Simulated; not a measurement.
# HgY, a composed functional: a self-consistent calculation at fixed positions

Program: an electronic-structure code (development build), plane waves with its own PAW datasets. The cell is a known structure type with other elements put in, at an estimated volume. It was generated, and needn't be a real material.

## Input

Lengths are in Å, energies in eV and positions fractional. Keys for the starting density, mixing and convergence are left out.

```yaml
crystal:
  lattice:
    - [3.683976, 0.0, 0.0]
    - [0.0, 3.683976, 0.0]
    - [0.0, 0.0, 3.683976]
  atoms:
    - { symbol: Hg, position: [0.0, 0.0, 0.0] }
    - { symbol: "Y", position: [0.5, 0.5, 0.5] }
kpoints:
  mp_grid: { grid: [3, 3, 3], shift: [0, 0, 0] }
magnetization:
  spin_polarized: false
scf:
  occupations: { method: fermi_dirac }
hamiltonian:
  pseudopotentials: { kind: paw }
  xc:
    exchange: pbe
    correlation: pbe
    exx: { coeff: 0.186, omega: 0.226 }
basis:
  ecutwfc: 420
```

## Result

The hybrid ran on the mesh above. Its free energy and density were then corrected to a 5×5×5 mesh, by adding the change that a PBE run showed between the two meshes.

- Free energy: -17667.4504 eV per cell, -8833.7252 eV per atom (its zero depends on the PAW datasets)
- Valence electrons: 31
- k-points at the start of the run: 4
- Spin: not polarised

Electrons near each atom are the smooth valence density's integral over a sphere (radii in Å: Hg 1.40, Y 1.40). The spheres may overlap, only waves up to 11 Å⁻¹ are summed, and the values aren't ionic charges.

| Atom | Electrons |
|---|---|
| Hg 1 | 18.70 |
| Y 2 | 8.79 |

Long-wave Fourier components of the smooth valence density, as its integral over the cell times exp(-iG·r), in electrons:

| h k l | d, Å | Re | Im |
|---|---|---|---|
| 0 0 1 | 3.684 | 8.12 | 0.00 |
| 0 1 0 | 3.684 | 8.12 | 0.00 |
| 1 0 0 | 3.684 | 8.12 | 0.00 |
| 0 1 1 | 2.605 | 15.2 | 0.00 |
| 0 1 -1 | 2.605 | 15.2 | 0.00 |
| 1 0 1 | 2.605 | 15.2 | 0.00 |
| 1 0 -1 | 2.605 | 15.2 | 0.00 |
| 1 1 0 | 2.605 | 15.2 | 0.00 |
| 1 -1 0 | 2.605 | 15.2 | 0.00 |
| 1 1 1 | 2.127 | 5.16 | 0.00 |
| 1 1 -1 | 2.127 | 5.16 | 0.00 |
| 1 -1 1 | 2.127 | 5.16 | 0.00 |
| 1 -1 -1 | 2.127 | 5.16 | 0.00 |
| 0 0 2 | 1.842 | 9.10 | 0.00 |

This state isn't known to be the ground state.
